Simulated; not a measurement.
# K3LaPb2I2, a composed functional: a self-consistent calculation at fixed positions

Program: an electronic-structure code (development build), plane waves with its own PAW datasets. The cell is a crystal's, with a point defect. It was generated, and needn't be a real material.

## Input

Lengths are in Å, energies in eV and positions fractional. Keys for the starting density, mixing and convergence are left out.

```yaml
crystal:
  lattice:
    - [-6.76541, 0.000443, 0.003723]
    - [-0.002863, -4.514474, 5.753489]
    - [-0.003453, 4.515184, 5.754047]
  atoms:
    - { symbol: K, position: [0.755234, 0.323432, 0.008683] }
    - { symbol: La, position: [0.271387, 0.018924, 0.329109] }
    - { symbol: K, position: [0.738676, 0.953758, 0.690213] }
    - { symbol: K, position: [0.241099, 0.678217, 0.955469] }
    - { symbol: Pb, position: [0.762309, 0.779009, 0.238223] }
    - { symbol: Pb, position: [0.250024, 0.220205, 0.770963] }
    - { symbol: I, position: [0.004314, 0.494751, 0.49118] }
    - { symbol: I, position: [0.509382, 0.501332, 0.482883] }
kpoints:
  mp_grid: { grid: [3, 3, 3], shift: [0.0, 0.5, 0.5] }
magnetization:
  spin_polarized: false
scf:
  occupations: { method: fermi_dirac, width: 0.0877 }
  lower_state_search: "off"
hamiltonian:
  pseudopotentials: { kind: paw }
  xc: { exchange: rpw86, correlation: pbe }
total_charge: -2
basis:
  ecutwfc: 420
```

## Result

- Free energy: -50073.9730 eV per cell, -6259.2466 eV per atom (its zero depends on the PAW datasets)
- Energy extrapolated to zero smearing: -50073.8654 eV per cell
- Valence electrons: 102
- k-points at the start of the run: 14
- Spin: not polarised

Electrons near each atom are the smooth valence density's integral over a sphere (radii in Å: K 1.40, La 1.40, Pb 1.40, I 1.40). The spheres may overlap, only waves up to 11 Å⁻¹ are summed, and the values aren't ionic charges.

| Atom | Electrons |
|---|---|
| K 1 | 7.85 |
| La 2 | 8.18 |
| K 3 | 7.85 |
| K 4 | 7.85 |
| Pb 5 | 12.13 |
| Pb 6 | 12.09 |
| I 7 | 15.21 |
| I 8 | 15.20 |

Long-wave Fourier components of the smooth valence density, as its integral over the cell times exp(-iG·r), in electrons:

| h k l | d, Å | Re | Im |
|---|---|---|---|
| 0 0 1 | 7.104 | -19.6 | -1.36 |
| 0 1 0 | 7.103 | -16.5 | 0.84 |
| 1 0 0 | 6.765 | -0.07 | -0.46 |
| 0 1 1 | 5.754 | 34.5 | 0.45 |
| 1 0 1 | 4.901 | 12.7 | 0.36 |
| 1 1 0 | 4.900 | -13.4 | -0.60 |
| 1 -1 0 | 4.898 | 10.3 | -1.38 |
| 1 0 -1 | 4.897 | -10.3 | -0.33 |
| 0 1 -1 | 4.515 | -0.24 | -2.47 |
| 1 1 1 | 4.385 | 3.06 | 1.34 |
| 1 -1 -1 | 4.381 | -0.55 | 0.92 |
| 1 -1 1 | 3.756 | -17.3 | -0.81 |
| 1 1 -1 | 3.755 | 16.4 | 1.56 |
| 0 0 2 | 3.552 | 9.44 | 7.35 |

This state isn't known to be the ground state.
